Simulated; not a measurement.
# CuF2, r2SCAN: a self-consistent calculation at fixed positions

Program: an electronic-structure code (development build), plane waves with its own PAW datasets. The cell is a known structure type with other elements put in, at an estimated volume. It was generated, and needn't be a real material.

## Input

Lengths are in Å, energies in eV and positions fractional. Keys for the starting density, mixing and convergence are left out.

```yaml
crystal:
  lattice:
    - [0.0, 2.46255961, 2.46255961]
    - [2.46255961, 0.0, 2.46255961]
    - [2.46255961, 2.46255961, 0.0]
  atoms:
    - { symbol: Cu, position: [0.0, 0.0, 0.0] }
    - { symbol: F, position: [0.25, 0.25, 0.25] }
    - { symbol: F, position: [0.75, 0.75, 0.75] }
kpoints:
  mp_grid: { grid: [6, 6, 6], shift: [0.0, 0.0, 0.0] }
magnetization:
  spin_polarized: false
scf:
  occupations: { method: tetrahedron }
  lower_state_search: "off"
hamiltonian:
  pseudopotentials: { kind: paw }
  xc: r2scan
basis:
  ecutwfc: 500
```

## Result

- Free energy: -8249.1920 eV per cell, -2749.7307 eV per atom (its zero depends on the PAW datasets)
- Valence electrons: 33
- k-points at the start of the run: 16
- Spin: not polarised

Electrons near each atom are the smooth valence density's integral over a sphere (radii in Å: Cu 1.40, F 0.96). The spheres may overlap, only waves up to 11 Å⁻¹ are summed, and the values aren't ionic charges.

| Atom | Electrons |
|---|---|
| Cu 1 | 18.27 |
| F 2 | 6.76 |
| F 3 | 6.76 |

Long-wave Fourier components of the smooth valence density, as the integral over the cell of the density times exp(-iG·r), in electrons:

| h k l | d, Å | Re | Im |
|---|---|---|---|
| 0 0 1 | 2.844 | 14.1 | 0.00 |
| 0 1 0 | 2.844 | 14.1 | 0.00 |
| 1 0 0 | 2.844 | 14.1 | 0.00 |
| 1 1 1 | 2.844 | 14.1 | 0.00 |
| 0 1 1 | 2.463 | 3.40 | 0.00 |
| 1 0 1 | 2.463 | 3.40 | 0.00 |
| 1 1 0 | 2.463 | 3.40 | 0.00 |
| 1 2 1 | 1.741 | 16.9 | 0.00 |
| 2 1 1 | 1.741 | 16.9 | 0.00 |
| 0 1 -1 | 1.741 | 16.9 | 0.00 |
| 1 0 -1 | 1.741 | 16.9 | 0.00 |
| 1 1 2 | 1.741 | 16.9 | 0.00 |
| 1 -1 0 | 1.741 | 16.9 | 0.00 |
| 0 1 2 | 1.485 | 8.58 | 0.00 |

This state isn't known to be the ground state.
